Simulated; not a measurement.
# K4Zr2, a composed functional: a self-consistent calculation at fixed positions

Program: an electronic-structure code (development build), plane waves with its own PAW datasets. The cell is strained, with displaced atoms. It was generated, and needn't be a real material.

## Input

Lengths are in Å, energies in eV and positions fractional. Keys for the starting density, mixing and convergence are left out.

```yaml
crystal:
  lattice:
    - [3.370949, 5.853472, -0.074273]
    - [3.391165, -5.865155, 0.113131]
    - [-0.040977, 0.114214, -7.078213]
  atoms:
    - { symbol: K, position: [0.646933, 0.345749, 0.761225] }
    - { symbol: K, position: [0.347662, 0.662428, 0.249404] }
    - { symbol: Zr, position: [0.355843, 0.693413, 0.76238] }
    - { symbol: Zr, position: [0.672118, 0.3558, 0.243102] }
    - { symbol: K, position: [0.002633, 0.002074, 0.982257] }
    - { symbol: K, position: [0.989263, 0.017672, 0.489121] }
kpoints:
  mp_grid: { grid: [3, 3, 3], shift: [0.0, 0.5, 0.5] }
magnetization:
  spin_polarized: false
scf:
  occupations: { method: gaussian, width: 0.1024 }
  lower_state_search: "off"
hamiltonian:
  pseudopotentials: { kind: paw }
  xc: { exchange: b88, correlation: lda }
basis:
  ecutwfc: 420
```

## Result

- Free energy: -14728.9567 eV per cell, -2454.8261 eV per atom (its zero depends on the PAW datasets)
- Energy extrapolated to zero smearing: -14728.9327 eV per cell
- Valence electrons: 60
- k-points at the start of the run: 14
- Spin: not polarised

Electrons near each atom are the smooth valence density's integral over a sphere (radii in Å: K 1.40, Zr 1.40). The spheres may overlap, only waves up to 11 Å⁻¹ are summed, and the values aren't ionic charges.

| Atom | Electrons |
|---|---|
| K 1 | 7.87 |
| K 2 | 7.87 |
| Zr 3 | 9.81 |
| Zr 4 | 9.81 |
| K 5 | 7.84 |
| K 6 | 7.84 |

Long-wave Fourier components of the smooth valence density, as its integral over the cell times exp(-iG·r), in electrons:

| h k l | d, Å | Re | Im |
|---|---|---|---|
| 0 0 1 | 7.075 | 1.83 | 0.30 |
| 0 1 0 | 5.864 | -2.77 | 0.77 |
| 1 -1 0 | 5.857 | 0.33 | 0.45 |
| 1 0 0 | 5.848 | -4.61 | 1.17 |
| 1 -1 1 | 4.585 | -3.01 | -1.55 |
| 0 1 -1 | 4.574 | 2.71 | -1.67 |
| 1 0 1 | 4.521 | 2.44 | -1.50 |
| 1 0 -1 | 4.494 | -4.18 | 0.71 |
| 0 1 1 | 4.458 | -4.03 | 2.85 |
| 1 -1 -1 | 4.442 | 1.74 | -1.23 |
| 0 0 2 | 3.538 | -13.5 | 3.25 |
| 1 -2 0 | 3.386 | 34.5 | 5.27 |
| 1 1 0 | 3.381 | 34.9 | -3.67 |
| 2 -1 0 | 3.377 | 34.7 | 1.60 |

This state isn't known to be the ground state.
